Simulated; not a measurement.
# Ag8Se4, PBE: a self-consistent calculation at fixed positions

Program: an electronic-structure code (development build), plane waves with its own PAW datasets. The cell is a known structure type with other elements put in, at an estimated volume. It was generated, and needn't be a real material.

## Input

Lengths are in Å, energies in eV and positions fractional. Keys for the starting density, mixing and convergence are left out.

```yaml
crystal:
  lattice:
    - [6.955811, 0.0, 0.0]
    - [0.0, 4.290261, 0.0]
    - [0.0, 0.0, 7.544857]
  atoms:
    - { symbol: Ag, position: [0.0285, 0.2303, 0.4079] }
    - { symbol: Ag, position: [0.4715, 0.7697, 0.9079] }
    - { symbol: Ag, position: [0.5285, 0.2697, 0.5921] }
    - { symbol: Ag, position: [0.9715, 0.7303, 0.0921] }
    - { symbol: Ag, position: [0.1274, 0.4074, 0.821] }
    - { symbol: Ag, position: [0.3726, 0.5926, 0.321] }
    - { symbol: Ag, position: [0.6274, 0.0926, 0.179] }
    - { symbol: Ag, position: [0.8726, 0.9074, 0.679] }
    - { symbol: Se, position: [0.221, 0.157, 0.145] }
    - { symbol: Se, position: [0.279, 0.843, 0.645] }
    - { symbol: Se, position: [0.721, 0.343, 0.855] }
    - { symbol: Se, position: [0.779, 0.657, 0.355] }
kpoints:
  mp_grid: { grid: [3, 4, 3], shift: [0.0, 0.5, 0.5] }
magnetization:
  spin_polarized: false
scf:
  occupations: { method: fermi_dirac }
  lower_state_search: "off"
hamiltonian:
  pseudopotentials: { kind: paw }
  xc: pbe
basis:
  ecutwfc: 420
```

## Result

- Free energy: -82599.3728 eV per cell, -6883.2811 eV per atom (its zero depends on the PAW datasets)
- Energy extrapolated to zero smearing: -82599.3617 eV per cell
- Valence electrons: 216
- k-points at the start of the run: 8
- Spin: not polarised

Electrons near each atom are the smooth valence density's integral over a sphere (radii in Å: Ag 1.40, Se 1.40). The spheres may overlap, only waves up to 11 Å⁻¹ are summed, and the values aren't ionic charges.

| Atom | Electrons |
|---|---|
| Ag 1 | 18.16 |
| Ag 2 | 18.16 |
| Ag 3 | 18.16 |
| Ag 4 | 18.16 |
| Ag 5 | 18.09 |
| Ag 6 | 18.09 |
| Ag 7 | 18.09 |
| Ag 8 | 18.09 |
| Se 9 | 15.20 |
| Se 10 | 15.20 |
| Se 11 | 15.20 |
| Se 12 | 15.20 |

Long-wave Fourier components of the smooth valence density, as its integral over the cell times exp(-iG·r), in electrons:

| h k l | d, Å | Re | Im |
|---|---|---|---|
| 1 0 1 | 5.114 | 0.00 | -2.04 |
| 1 0 -1 | 5.114 | 0.00 | 2.04 |
| 0 0 2 | 3.772 | -25.3 | 0.00 |
| 0 1 1 | 3.729 | 0.00 | 9.10 |
| 0 1 -1 | 3.729 | 0.00 | 9.10 |
| 1 1 0 | 3.651 | 0.00 | 6.58 |
| 1 -1 0 | 3.651 | 0.00 | 6.58 |
| 2 0 0 | 3.478 | 6.02 | 0.00 |
| 1 0 2 | 3.316 | -5.02 | 0.00 |
| 1 0 -2 | 3.316 | 5.02 | 0.00 |
| 1 1 1 | 3.287 | -16.1 | 15.9 |
| 1 1 -1 | 3.287 | -16.1 | -15.9 |
| 1 -1 1 | 3.287 | -16.1 | -15.9 |
| 1 -1 -1 | 3.287 | -16.1 | 15.9 |

This state isn't known to be the ground state.
